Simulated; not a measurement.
# Fe2N4C2, LDA: a self-consistent calculation at fixed positions

Program: an electronic-structure code (development build), plane waves with its own PAW datasets. The cell is strained, with displaced atoms. It was generated, and needn't be a real material.

## Input

Lengths are in Å, energies in eV and positions fractional. Keys for the starting density, mixing and convergence are left out.

```yaml
crystal:
  lattice:
    - [1.701658, 3.024425, -0.067032]
    - [-1.638777, 2.988121, 0.029065]
    - [-0.27636, -0.06304, 9.528719]
  atoms:
    - { symbol: Fe, position: [0.979238, 0.027903, 0.50272], spin: -4.0 }
    - { symbol: Fe, position: [0.990194, 0.016204, 0.996444], spin: 4.0 }
    - { symbol: "N", position: [0.630703, 0.719784, 0.360739] }
    - { symbol: "N", position: [0.339697, 0.308233, 0.892806] }
    - { symbol: "N", position: [0.692867, 0.642387, 0.123429] }
    - { symbol: "N", position: [0.341959, 0.331921, 0.619988] }
    - { symbol: C, position: [0.636298, 0.679021, 0.240265] }
    - { symbol: C, position: [0.338278, 0.336422, 0.748601] }
kpoints:
  mp_grid: { grid: [6, 6, 2], shift: [0.5, 0.0, 0.5] }
magnetization:
  spin_polarized: true
  magnetic_field: 23.2
scf:
  occupations: { method: cold, width: 0.2171 }
hamiltonian:
  pseudopotentials: { kind: paw }
  xc: lda
basis:
  ecutwfc: 420
```

## Result

- Free energy: -10816.6729 eV per cell, -1352.0841 eV per atom (its zero depends on the PAW datasets)
- Energy extrapolated to zero smearing: -10816.6623 eV per cell
- Valence electrons: 60
- k-points at the start of the run: 36
- Spin: collinear
- Total spin moment of the cell: about 0.1 μB

Electrons near each atom are the smooth valence density's integral over a sphere (radii in Å: Fe 1.40, N 1.02, C 1.06). The spheres may overlap, only waves up to 11 Å⁻¹ are summed, and the values aren't ionic charges. The spin moments are the program's own, from other spheres that don't overlap.

| Atom | Electrons | Spin moment, μB |
|---|---|---|
| Fe 1 | 15.02 | -3.23 |
| Fe 2 | 15.20 | 3.23 |
| N 3 | 5.41 | -0.03 |
| N 4 | 5.02 | 0.04 |
| N 5 | 5.50 | 0.03 |
| N 6 | 5.27 | -0.01 |
| C 7 | 5.83 | 0.00 |
| C 8 | 4.77 | 0.00 |

Long-wave Fourier components of the smooth valence density, as the integral over the cell of the density times exp(-iG·r), in electrons:

| h k l | d, Å | Re | Im |
|---|---|---|---|
| 0 0 1 | 9.516 | 0.81 | -0.20 |
| 0 0 2 | 4.758 | 21.8 | -0.39 |
| 0 0 3 | 3.172 | 1.02 | 2.92 |
| 1 1 0 | 3.006 | 13.4 | -1.08 |
| 1 0 0 | 2.943 | 12.7 | 2.05 |
| 0 1 0 | 2.891 | 14.5 | -2.97 |
| 1 1 -1 | 2.876 | 10.9 | -1.30 |
| 1 0 -1 | 2.857 | -10.3 | -1.07 |
| 1 1 1 | 2.856 | -11.7 | 0.30 |
| 0 1 1 | 2.801 | 10.7 | 0.79 |
| 1 0 1 | 2.768 | 11.0 | 0.82 |
| 0 1 -1 | 2.733 | -11.9 | -0.01 |
| 1 0 -2 | 2.569 | 21.7 | 1.66 |
| 1 1 -2 | 2.555 | 21.9 | 0.59 |

This state isn't known to be the ground state.
